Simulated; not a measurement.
# Ni2Ge2Nd2, PBE +U: a self-consistent calculation at fixed positions

Program: an electronic-structure code (development build), plane waves with its own PAW datasets. The cell is a known structure type with other elements put in, at an estimated volume. It was generated, and needn't be a real material.

## Input

Lengths are in Å, energies in eV and positions fractional. Keys for the starting density, mixing and convergence are left out.

```yaml
crystal:
  lattice:
    - [4.03143031, 0.0, 0.0]
    - [0.0, 4.03143031, 0.0]
    - [0.0, 0.0, 7.68620226]
  atoms:
    - { symbol: Ni, position: [0.75, 0.25, 0.0] }
    - { symbol: Ni, position: [0.25, 0.75, 0.0] }
    - { symbol: Ge, position: [0.25, 0.25, 0.225] }
    - { symbol: Ge, position: [0.75, 0.75, 0.775] }
    - { symbol: Nd, position: [0.25, 0.25, 0.652] }
    - { symbol: Nd, position: [0.75, 0.75, 0.348] }
kpoints:
  mp_grid: { grid: [5, 5, 3], shift: [0.0, 0.0, 0.0] }
magnetization:
  spin_polarized: true
scf:
  occupations: { method: fermi_dirac, width: 0.036 }
hamiltonian:
  pseudopotentials: { kind: paw }
  xc: pbe
  hubbard:
    projectors: all-electron-ortho-atomic
    sites:
      - { species: Nd, l: f, u_eff: 7.4 }
      - { species: Ni, l: d, u_eff: 5.15 }
basis:
  ecutwfc: 420
```

## Result

- Free energy: -34928.7768 eV per cell, -5821.4628 eV per atom (its zero depends on the PAW datasets)
- Energy extrapolated to zero smearing: -34928.7680 eV per cell
- Valence electrons: 92
- k-points at the start of the run: 38 (the crystal's symmetry wasn't imposed)
- Spin: collinear
- Total spin moment of the cell: about 6.6 μB

Electrons near each atom are the smooth valence density's integral over a sphere (radii in Å: Ni 1.38, Ge 1.40, Nd 1.40). The spheres may overlap, only waves up to 11 Å⁻¹ are summed, and the values aren't ionic charges. The spin moments are the program's own, from other spheres that don't overlap.

| Atom | Electrons | Spin moment, μB |
|---|---|---|
| Ni 1 | 17.32 | -1.00 |
| Ni 2 | 17.33 | 0.94 |
| Ge 3 | 13.04 | -0.04 |
| Ge 4 | 13.04 | -0.04 |
| Nd 5 | 11.49 | 3.12 |
| Nd 6 | 11.49 | 3.12 |

Long-wave Fourier components of the smooth valence density, as its integral over the cell times exp(-iG·r), in electrons:

| h k l | d, Å | Re | Im |
|---|---|---|---|
| 0 0 1 | 7.686 | 24.3 | 0.00 |
| 0 0 2 | 3.843 | 3.28 | 0.00 |
| 0 1 1 | 3.570 | -8.17 | 0.00 |
| 0 1 -1 | 3.570 | 8.17 | 0.01 |
| 1 0 1 | 3.570 | -8.17 | 0.00 |
| 1 0 -1 | 3.570 | 8.17 | -0.01 |
| 1 1 0 | 2.851 | -4.24 | 0.00 |
| 1 -1 0 | 2.851 | 4.25 | 0.01 |
| 0 1 2 | 2.782 | -16.6 | 0.00 |
| 0 1 -2 | 2.782 | 16.6 | 0.00 |
| 1 0 2 | 2.782 | -16.6 | 0.00 |
| 1 0 -2 | 2.782 | 16.6 | 0.00 |
| 1 1 1 | 2.673 | 29.2 | 0.00 |
| 1 1 -1 | 2.673 | 29.3 | 0.00 |

This state isn't known to be the ground state. An open f shell has many self-consistent states, and a run often ends in a higher one.
